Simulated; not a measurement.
# As6Si3, r2SCAN: a self-consistent calculation at fixed positions

Program: an electronic-structure code (development build), plane waves with its own PAW datasets. The cell is a known structure type with other elements put in, at an estimated volume. It was generated, and needn't be a real material.

## Input

Lengths are in Å, energies in eV and positions fractional. Keys for the starting density, mixing and convergence are left out.

```yaml
crystal:
  lattice:
    - [2.59412, 4.493145, 0.0]
    - [-2.59412, 4.493145, 0.0]
    - [0.0, 0.0, 7.071053]
  atoms:
    - { symbol: As, position: [0.164, 0.164, 0.5] }
    - { symbol: As, position: [0.836, 0.328, 0.83333] }
    - { symbol: As, position: [0.672, 0.164, 0.16667] }
    - { symbol: As, position: [0.836, 0.836, 0.5] }
    - { symbol: As, position: [0.164, 0.672, 0.83333] }
    - { symbol: As, position: [0.328, 0.836, 0.16667] }
    - { symbol: Si, position: [0.5, 0.5, 0.5] }
    - { symbol: Si, position: [0.5, 0.0, 0.83333] }
    - { symbol: Si, position: [0.0, 0.5, 0.16667] }
kpoints:
  mp_grid: { grid: [4, 4, 3], shift: [0.0, 0.0, 0.0] }
magnetization:
  spin_polarized: false
scf:
  occupations: { method: fermi_dirac }
  lower_state_search: "off"
hamiltonian:
  pseudopotentials: { kind: paw }
  xc: r2scan
basis:
  ecutwfc: 500
```

## Result

- Free energy: -31097.9855 eV per cell, -3455.3317 eV per atom (its zero depends on the PAW datasets)
- Energy extrapolated to zero smearing: -31097.9102 eV per cell
- Valence electrons: 102
- k-points at the start of the run: 8
- Spin: not polarised

Electrons near each atom are the smooth valence density's integral over a sphere (radii in Å: As 1.40, Si 1.40). The spheres may overlap, only waves up to 11 Å⁻¹ are summed, and the values aren't ionic charges.

| Atom | Electrons |
|---|---|
| As 1 | 13.88 |
| As 2 | 13.88 |
| As 3 | 13.88 |
| As 4 | 13.88 |
| As 5 | 13.88 |
| As 6 | 13.88 |
| Si 7 | 2.95 |
| Si 8 | 2.95 |
| Si 9 | 2.95 |

Long-wave Fourier components of the smooth valence density, as the integral over the cell of the density times exp(-iG·r), in electrons:

| h k l | d, Å | Re | Im |
|---|---|---|---|
| 0 1 0 | 4.493 | 11.5 | 0.00 |
| 1 0 0 | 4.493 | 11.5 | 0.00 |
| 1 1 0 | 4.493 | 11.5 | 0.00 |
| 0 1 1 | 3.792 | -9.52 | -16.5 |
| 0 1 -1 | 3.792 | -9.52 | 16.5 |
| 1 0 1 | 3.792 | -9.52 | 16.5 |
| 1 0 -1 | 3.792 | -9.52 | -16.5 |
| 1 1 1 | 3.792 | 19.0 | 0.00 |
| 1 1 -1 | 3.792 | 19.0 | 0.00 |
| 0 1 2 | 2.779 | 8.61 | -14.9 |
| 0 1 -2 | 2.779 | 8.61 | 14.9 |
| 1 0 2 | 2.779 | 8.61 | 14.9 |
| 1 0 -2 | 2.779 | 8.61 | -14.9 |
| 1 1 2 | 2.779 | -17.2 | 0.00 |

This state isn't known to be the ground state.
